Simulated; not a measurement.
# Sb3CuHf2, PBE: a self-consistent calculation at fixed positions

Program: an electronic-structure code (development build), plane waves with its own PAW datasets. The cell is strained, with displaced atoms. It was generated, and needn't be a real material.

## Input

Lengths are in Å, energies in eV and positions fractional. Keys for the starting density, mixing and convergence are left out.

```yaml
crystal:
  lattice:
    - [3.9828, -0.000589, -0.000583]
    - [-0.000589, 3.92291, -0.022551]
    - [-0.001277, -0.049424, 8.698245]
  atoms:
    - { symbol: Sb, position: [0.601529, 0.581478, 0.015352] }
    - { symbol: Cu, position: [0.994674, 0.012643, 0.023275] }
    - { symbol: Hf, position: [0.93885, 0.555494, 0.751742] }
    - { symbol: Hf, position: [0.466534, 0.007149, 0.272163] }
    - { symbol: Sb, position: [0.982994, 0.464054, 0.401894] }
    - { symbol: Sb, position: [0.482514, 0.972328, 0.622832] }
kpoints:
  mp_grid: { grid: [5, 5, 2], shift: [0.5, 0.5, 0.5] }
magnetization:
  spin_polarized: false
scf:
  occupations: { method: gaussian, width: 0.0446 }
  lower_state_search: "off"
hamiltonian:
  pseudopotentials: { kind: paw }
  xc: pbe
basis:
  ecutwfc: 420
```

## Result

- Free energy: -57521.8060 eV per cell, -9586.9677 eV per atom (its zero depends on the PAW datasets)
- Energy extrapolated to zero smearing: -57521.8033 eV per cell
- Valence electrons: 116
- k-points at the start of the run: 25
- Spin: not polarised

Electrons near each atom are the smooth valence density's integral over a sphere (radii in Å: Sb 1.40, Cu 1.40, Hf 1.40). The spheres may overlap, only waves up to 11 Å⁻¹ are summed, and the values aren't ionic charges.

| Atom | Electrons |
|---|---|
| Sb 1 | 13.38 |
| Cu 2 | 18.65 |
| Hf 3 | 23.99 |
| Hf 4 | 23.90 |
| Sb 5 | 13.21 |
| Sb 6 | 13.25 |

Long-wave Fourier components of the smooth valence density, as its integral over the cell times exp(-iG·r), in electrons:

| h k l | d, Å | Re | Im |
|---|---|---|---|
| 0 0 1 | 8.698 | 7.50 | -2.11 |
| 0 0 2 | 4.349 | -10.1 | -1.36 |
| 1 0 0 | 3.983 | 6.38 | 10.4 |
| 0 1 0 | 3.923 | 7.97 | 9.44 |
| 1 0 -1 | 3.622 | 18.3 | -15.0 |
| 1 0 1 | 3.621 | -0.09 | 29.3 |
| 0 1 -1 | 3.591 | 14.3 | 30.4 |
| 0 1 1 | 3.561 | -5.00 | -21.2 |
| 1 0 -2 | 2.938 | 9.70 | -6.89 |
| 1 0 2 | 2.937 | 9.90 | 12.6 |
| 0 1 -2 | 2.929 | -0.65 | 12.3 |
| 0 0 3 | 2.899 | 35.8 | -12.0 |
| 0 1 2 | 2.896 | 7.38 | -17.4 |
| 1 -1 0 | 2.795 | -22.5 | -13.2 |

This state isn't known to be the ground state.
